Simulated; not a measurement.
# Rb2I6PtBr, r2SCAN: a self-consistent calculation at fixed positions

Program: an electronic-structure code (development build), plane waves with its own PAW datasets. The cell is a crystal's, with a point defect. It was generated, and needn't be a real material.

## Input

Lengths are in Å, energies in eV and positions fractional. Keys for the starting density, mixing and convergence are left out.

```yaml
crystal:
  lattice:
    - [0.032239, 5.662583, 5.924351]
    - [5.615307, 0.090259, 5.866331]
    - [5.656101, 5.645356, 0.049465]
  atoms:
    - { symbol: Rb, position: [0.24619, 0.246963, 0.258712] }
    - { symbol: Rb, position: [0.746776, 0.746974, 0.751842] }
    - { symbol: I, position: [0.236536, 0.244262, 0.759719] }
    - { symbol: I, position: [0.754486, 0.759924, 0.242843] }
    - { symbol: I, position: [0.757338, 0.233014, 0.245429] }
    - { symbol: I, position: [0.236556, 0.75942, 0.765212] }
    - { symbol: I, position: [0.234756, 0.764385, 0.238525] }
    - { symbol: I, position: [0.756805, 0.233818, 0.76582] }
    - { symbol: Pt, position: [0.997718, 0.004104, 0.002666] }
    - { symbol: Br, position: [0.445826, 0.437778, 0.411138] }
kpoints:
  mp_grid: { grid: [3, 3, 3], shift: [0.5, 0.5, 0.0] }
magnetization:
  spin_polarized: false
scf:
  occupations: { method: fermi_dirac }
  lower_state_search: "off"
hamiltonian:
  pseudopotentials: { kind: paw }
  xc: r2scan
total_charge: -2
basis:
  ecutwfc: 500
```

## Result

- Free energy: -67043.1304 eV per cell, -6704.3130 eV per atom (its zero depends on the PAW datasets)
- Energy extrapolated to zero smearing: -67043.0843 eV per cell
- Valence electrons: 147
- k-points at the start of the run: 14
- Spin: not polarised

Electrons near each atom are the smooth valence density's integral over a sphere (radii in Å: Rb 1.40, I 1.40, Pt 1.40, Br 1.40). The spheres may overlap, only waves up to 11 Å⁻¹ are summed, and the values aren't ionic charges.

| Atom | Electrons |
|---|---|
| Rb 1 | 7.46 |
| Rb 2 | 7.46 |
| I 3 | 15.24 |
| I 4 | 15.19 |
| I 5 | 15.37 |
| I 6 | 15.22 |
| I 7 | 15.33 |
| I 8 | 15.22 |
| Pt 9 | 17.18 |
| Br 10 | 6.69 |

Long-wave Fourier components of the smooth valence density, as its integral over the cell times exp(-iG·r), in electrons:

| h k l | d, Å | Re | Im |
|---|---|---|---|
| 1 1 1 | 6.644 | 20.6 | -5.69 |
| 1 0 0 | 6.591 | 16.4 | -1.53 |
| 0 0 1 | 6.569 | 16.9 | -3.29 |
| 0 1 0 | 6.504 | 17.6 | -2.48 |
| 1 1 0 | 5.870 | 35.3 | 4.64 |
| 0 1 1 | 5.619 | 34.3 | 3.28 |
| 1 0 1 | 5.608 | 34.5 | 4.08 |
| 2 1 1 | 4.093 | -0.41 | 3.06 |
| 1 0 -1 | 4.062 | 3.97 | -1.09 |
| 1 2 1 | 4.056 | -0.59 | 3.66 |
| 0 1 -1 | 4.017 | 4.07 | 0.83 |
| 1 1 2 | 3.995 | -1.11 | 3.50 |
| 1 -1 0 | 3.944 | 4.22 | 0.99 |
| 2 2 1 | 3.531 | 13.2 | -3.67 |

This state isn't known to be the ground state.
